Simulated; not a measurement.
# Co2, LDA: a self-consistent calculation at fixed positions

Program: an electronic-structure code (development build), plane waves with its own PAW datasets. The cell is a known structure type with other elements put in, at an estimated volume. It was generated, and needn't be a real material.

## Input

Lengths are in Å, energies in eV and positions fractional. Keys for the starting density, mixing and convergence are left out.

```yaml
crystal:
  lattice:
    - [2.45863198, 0.0, 0.0]
    - [0.0, 2.45863198, 0.0]
    - [0.0, 0.0, 3.47703069]
  atoms:
    - { symbol: Co, position: [0.0, 0.0, 0.0], spin: 2.58, spin_axis: [0.0, 0.0, 1.0] }
    - { symbol: Co, position: [0.5, 0.5, 0.5], spin: 2.58, spin_axis: [0.86603, 0.0, -0.5] }
kpoints:
  mp_grid: { grid: [7, 7, 5], shift: [0.5, 0.5, 0.0] }
magnetization:
  noncollinear: true
  spin_orbit: false
scf:
  occupations: { method: cold, width: 0.0666 }
hamiltonian:
  pseudopotentials: { kind: paw }
  xc: lda
basis:
  ecutwfc: 420
```

## Result

The moments were held by a constraint that the input above leaves out: spin_locking {"lock_directions": true}.

- Free energy: -10125.1835 eV per cell, -5062.5918 eV per atom (its zero depends on the PAW datasets)
- Energy extrapolated to zero smearing: -10125.1829 eV per cell
- Valence electrons: 34
- k-points at the start of the run: 30
- Spin: spinor wavefunctions, with every site's spin moment under 0.01 μB

Electrons near each atom are the smooth valence density's integral over a sphere (radii in Å: Co 1.39). The spheres may overlap, only waves up to 11 Å⁻¹ are summed, and the values aren't ionic charges.

| Atom | Electrons |
|---|---|
| Co 1 | 17.26 |
| Co 2 | 17.26 |

Long-wave Fourier components of the smooth valence density, as its integral over the cell times exp(-iG·r), in electrons:

| h k l | d, Å | Re | Im |
|---|---|---|---|
| 0 1 1 | 2.007 | 19.1 | 0.00 |
| 0 1 -1 | 2.007 | 19.1 | 0.00 |
| 1 0 1 | 2.007 | 19.1 | 0.00 |
| 1 0 -1 | 2.007 | 19.1 | 0.00 |
| 1 1 0 | 1.738 | 16.7 | 0.00 |
| 1 -1 0 | 1.738 | 16.7 | 0.00 |
| 0 0 2 | 1.738 | 16.7 | 0.00 |
| 0 2 0 | 1.229 | 10.5 | 0.00 |
| 2 0 0 | 1.229 | 10.5 | 0.00 |
| 1 1 2 | 1.229 | 10.5 | 0.00 |
| 1 1 -2 | 1.229 | 10.5 | 0.00 |
| 1 -1 2 | 1.229 | 10.5 | 0.00 |
| 1 -1 -2 | 1.229 | 10.5 | 0.00 |
| 1 2 1 | 1.048 | 7.73 | 0.00 |
